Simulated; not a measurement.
# F12Bi2Ag, a composed functional: a self-consistent calculation at fixed positions

Program: an electronic-structure code (development build), plane waves with its own PAW datasets. The cell is strained, with displaced atoms. It was generated, and needn't be a real material.

## Input

Lengths are in Å, energies in eV and positions fractional. Keys for the starting density, mixing and convergence are left out.

```yaml
crystal:
  lattice:
    - [5.262349, 0.029199, 0.029022]
    - [2.399022, 5.170001, 0.001416]
    - [0.229093, 2.317459, 8.699189]
  atoms:
    - { symbol: F, position: [0.316547, 0.281705, 0.192602] }
    - { symbol: F, position: [0.690726, 0.770844, 0.79882] }
    - { symbol: F, position: [0.190166, 0.751682, 0.289562] }
    - { symbol: F, position: [0.84797, 0.259052, 0.723914] }
    - { symbol: F, position: [0.720256, 0.755247, 0.101167] }
    - { symbol: F, position: [0.346152, 0.191246, 0.867008] }
    - { symbol: F, position: [0.797587, 0.246537, 0.395776] }
    - { symbol: F, position: [0.226044, 0.747183, 0.614727] }
    - { symbol: Bi, position: [0.776372, 0.999655, 0.210455] }
    - { symbol: Bi, position: [0.206718, 0.086128, 0.760387] }
    - { symbol: F, position: [0.677314, 0.791314, 0.429196] }
    - { symbol: F, position: [0.318881, 0.235019, 0.574566] }
    - { symbol: F, position: [0.805683, 0.255467, 0.045457] }
    - { symbol: F, position: [0.252945, 0.748526, 0.970068] }
    - { symbol: Ag, position: [0.494741, 0.511696, 0.485094] }
kpoints:
  mp_grid: { grid: [4, 4, 2], shift: [0.0, 0.0, 0.0] }
magnetization:
  spin_polarized: false
scf:
  occupations: { method: fermi_dirac, width: 0.0305 }
  lower_state_search: "off"
hamiltonian:
  pseudopotentials: { kind: paw }
  xc: { exchange: rpbe, correlation: lda }
basis:
  ecutwfc: 420
```

## Result

- Free energy: -42493.2917 eV per cell, -2832.8861 eV per atom (its zero depends on the PAW datasets)
- Energy extrapolated to zero smearing: -42493.2831 eV per cell
- Valence electrons: 133
- k-points at the start of the run: 20
- Spin: not polarised

Electrons near each atom are the smooth valence density's integral over a sphere (radii in Å: F 0.96, Bi 1.40, Ag 1.40). The spheres may overlap, only waves up to 11 Å⁻¹ are summed, and the values aren't ionic charges.

| Atom | Electrons |
|---|---|
| F 1 | 6.59 |
| F 2 | 6.58 |
| F 3 | 6.71 |
| F 4 | 6.91 |
| F 5 | 6.66 |
| F 6 | 7.12 |
| F 7 | 6.67 |
| F 8 | 6.64 |
| Bi 9 | 12.97 |
| Bi 10 | 14.82 |
| F 11 | 6.66 |
| F 12 | 6.82 |
| F 13 | 6.75 |
| F 14 | 6.58 |
| Ag 15 | 18.05 |

Long-wave Fourier components of the smooth valence density, as its integral over the cell times exp(-iG·r), in electrons:

| h k l | d, Å | Re | Im |
|---|---|---|---|
| 0 0 1 | 8.703 | -11.2 | -0.24 |
| 0 1 0 | 4.986 | 8.49 | -3.81 |
| 0 1 1 | 4.899 | 26.8 | 2.27 |
| 1 0 0 | 4.745 | -15.3 | -0.55 |
| 1 1 0 | 4.556 | 13.7 | -1.60 |
| 0 0 2 | 4.351 | -3.16 | -1.44 |
| 1 1 1 | 4.320 | 8.24 | -7.35 |
| 1 0 -1 | 4.318 | -6.75 | 2.57 |
| 1 0 1 | 4.030 | 33.7 | 4.25 |
| 0 1 -1 | 3.917 | 8.61 | -3.28 |
| 1 1 -1 | 3.803 | -38.9 | 8.88 |
| 0 1 2 | 3.793 | -32.2 | 6.28 |
| 1 1 2 | 3.422 | 25.4 | -0.32 |
| 1 0 -2 | 3.347 | -17.6 | 7.44 |

This state isn't known to be the ground state.
